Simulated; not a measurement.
# N8Zr4, a composed functional: a self-consistent calculation at fixed positions

Program: an electronic-structure code (development build), plane waves with its own PAW datasets. The cell is a known structure type with other elements put in, at an estimated volume. It was generated, and needn't be a real material.

## Input

Lengths are in Å, energies in eV and positions fractional. Keys for the starting density, mixing and convergence are left out.

```yaml
crystal:
  lattice:
    - [5.024964, 0.0, 0.0]
    - [0.0, 5.091434, 0.0]
    - [-0.843051, 0.0, 5.119092]
  atoms:
    - { symbol: "N", position: [0.4487, 0.7581, 0.4801] }
    - { symbol: "N", position: [0.5513, 0.2581, 0.0199] }
    - { symbol: "N", position: [0.5513, 0.2419, 0.5199] }
    - { symbol: "N", position: [0.4487, 0.7419, 0.9801] }
    - { symbol: Zr, position: [0.2755, 0.0397, 0.208] }
    - { symbol: Zr, position: [0.7245, 0.5397, 0.292] }
    - { symbol: Zr, position: [0.7245, 0.9603, 0.792] }
    - { symbol: Zr, position: [0.2755, 0.4603, 0.708] }
    - { symbol: "N", position: [0.0742, 0.3316, 0.3467] }
    - { symbol: "N", position: [0.9258, 0.8316, 0.1533] }
    - { symbol: "N", position: [0.9258, 0.6684, 0.6533] }
    - { symbol: "N", position: [0.0742, 0.1684, 0.8467] }
kpoints:
  mp_grid: { grid: [4, 4, 4], shift: [0.0, 0.0, 0.5] }
magnetization:
  spin_polarized: false
scf:
  occupations: { method: fermi_dirac }
  lower_state_search: "off"
hamiltonian:
  pseudopotentials: { kind: paw }
  xc: { exchange: { rpbe: 0.38, slater: 0.62 }, correlation: lyp }
basis:
  ecutwfc: 420
```

## Result

- Free energy: -19363.8771 eV per cell, -1613.6564 eV per atom (its zero depends on the PAW datasets)
- Energy extrapolated to zero smearing: -19363.7177 eV per cell
- Valence electrons: 88
- k-points at the start of the run: 24
- Spin: not polarised

Electrons near each atom are the smooth valence density's integral over a sphere (radii in Å: N 1.02, Zr 1.40). The spheres may overlap, only waves up to 11 Å⁻¹ are summed, and the values aren't ionic charges.

| Atom | Electrons |
|---|---|
| N 1 | 4.88 |
| N 2 | 4.88 |
| N 3 | 4.88 |
| N 4 | 4.88 |
| Zr 5 | 10.97 |
| Zr 6 | 10.97 |
| Zr 7 | 10.97 |
| Zr 8 | 10.97 |
| N 9 | 4.90 |
| N 10 | 4.90 |
| N 11 | 4.90 |
| N 12 | 4.90 |

Long-wave Fourier components of the smooth valence density, as its integral over the cell times exp(-iG·r), in electrons:

| h k l | d, Å | Re | Im |
|---|---|---|---|
| 1 0 0 | 4.958 | -6.59 | 0.00 |
| 0 1 1 | 3.610 | 10.8 | 0.00 |
| 0 1 -1 | 3.610 | 10.8 | 0.00 |
| 1 1 0 | 3.552 | -8.00 | 0.00 |
| 1 -1 0 | 3.552 | 8.00 | 0.00 |
| 1 1 -1 | 3.092 | 23.4 | 0.00 |
| 1 -1 -1 | 3.092 | 23.4 | 0.00 |
| 1 1 1 | 2.771 | -14.7 | 0.00 |
| 1 -1 1 | 2.771 | -14.7 | 0.00 |
| 0 0 2 | 2.559 | -9.53 | 0.00 |
| 0 2 0 | 2.546 | -0.85 | 0.00 |
| 2 0 0 | 2.479 | -1.74 | 0.00 |
| 1 0 -2 | 2.442 | -7.65 | 0.00 |
| 0 1 2 | 2.287 | 3.76 | 0.00 |

This state isn't known to be the ground state.
